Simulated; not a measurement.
# Tl6, PBE: a self-consistent calculation at fixed positions

Program: an electronic-structure code (development build), plane waves with its own PAW datasets. The cell is a known structure type with other elements put in, at an estimated volume. It was generated, and needn't be a real material.

## Input

Lengths are in Å, energies in eV and positions fractional. Keys for the starting density, mixing and convergence are left out.

```yaml
crystal:
  lattice:
    - [6.161225, 3.557188, 1.625076]
    - [-6.161225, 3.557188, 1.625076]
    - [0.0, -7.114376, 1.625076]
  atoms:
    - { symbol: Tl, position: [0.2509, 0.1483, 0.9173] }
    - { symbol: Tl, position: [0.9173, 0.2509, 0.1483] }
    - { symbol: Tl, position: [0.1483, 0.9173, 0.2509] }
    - { symbol: Tl, position: [0.7491, 0.8517, 0.0827] }
    - { symbol: Tl, position: [0.0827, 0.7491, 0.8517] }
    - { symbol: Tl, position: [0.8517, 0.0827, 0.7491] }
kpoints:
  mp_grid: { grid: [4, 4, 4], shift: [0.0, 0.0, 0.0] }
magnetization:
  spin_polarized: false
scf:
  occupations: { method: fermi_dirac }
  lower_state_search: "off"
hamiltonian:
  pseudopotentials: { kind: paw }
  xc: pbe
basis:
  ecutwfc: 420
```

## Result

- Free energy: -68651.9662 eV per cell, -11441.9944 eV per atom (its zero depends on the PAW datasets)
- Energy extrapolated to zero smearing: -68651.9004 eV per cell
- Valence electrons: 78
- k-points at the start of the run: 14
- Spin: not polarised

Electrons near each atom are the smooth valence density's integral over a sphere (radii in Å: Tl 1.40). The spheres may overlap, only waves up to 11 Å⁻¹ are summed, and the values aren't ionic charges.

| Atom | Electrons |
|---|---|
| Tl 1 | 11.70 |
| Tl 2 | 11.70 |
| Tl 3 | 11.70 |
| Tl 4 | 11.70 |
| Tl 5 | 11.70 |
| Tl 6 | 11.70 |

Long-wave Fourier components of the smooth valence density, as its integral over the cell times exp(-iG·r), in electrons:

| h k l | d, Å | Re | Im |
|---|---|---|---|
| 0 1 -1 | 6.161 | 9.07 | 0.00 |
| 1 0 -1 | 6.161 | 9.07 | 0.00 |
| 1 -1 0 | 6.161 | 9.07 | 0.00 |
| 0 0 1 | 4.434 | 27.5 | 0.00 |
| 0 1 0 | 4.434 | 27.5 | 0.00 |
| 1 0 0 | 4.434 | 27.5 | 0.00 |
| 1 -1 1 | 3.599 | 6.51 | 0.00 |
| 1 -1 -1 | 3.599 | 6.51 | 0.00 |
| 1 1 -1 | 3.599 | 6.51 | 0.00 |
| 1 1 -2 | 3.557 | -18.6 | 0.00 |
| 1 -2 1 | 3.557 | -18.6 | 0.00 |
| 2 -1 -1 | 3.557 | -18.6 | 0.00 |
| 0 1 -2 | 3.108 | -4.18 | 0.00 |
| 1 0 -2 | 3.108 | -31.2 | 0.00 |

This state isn't known to be the ground state.
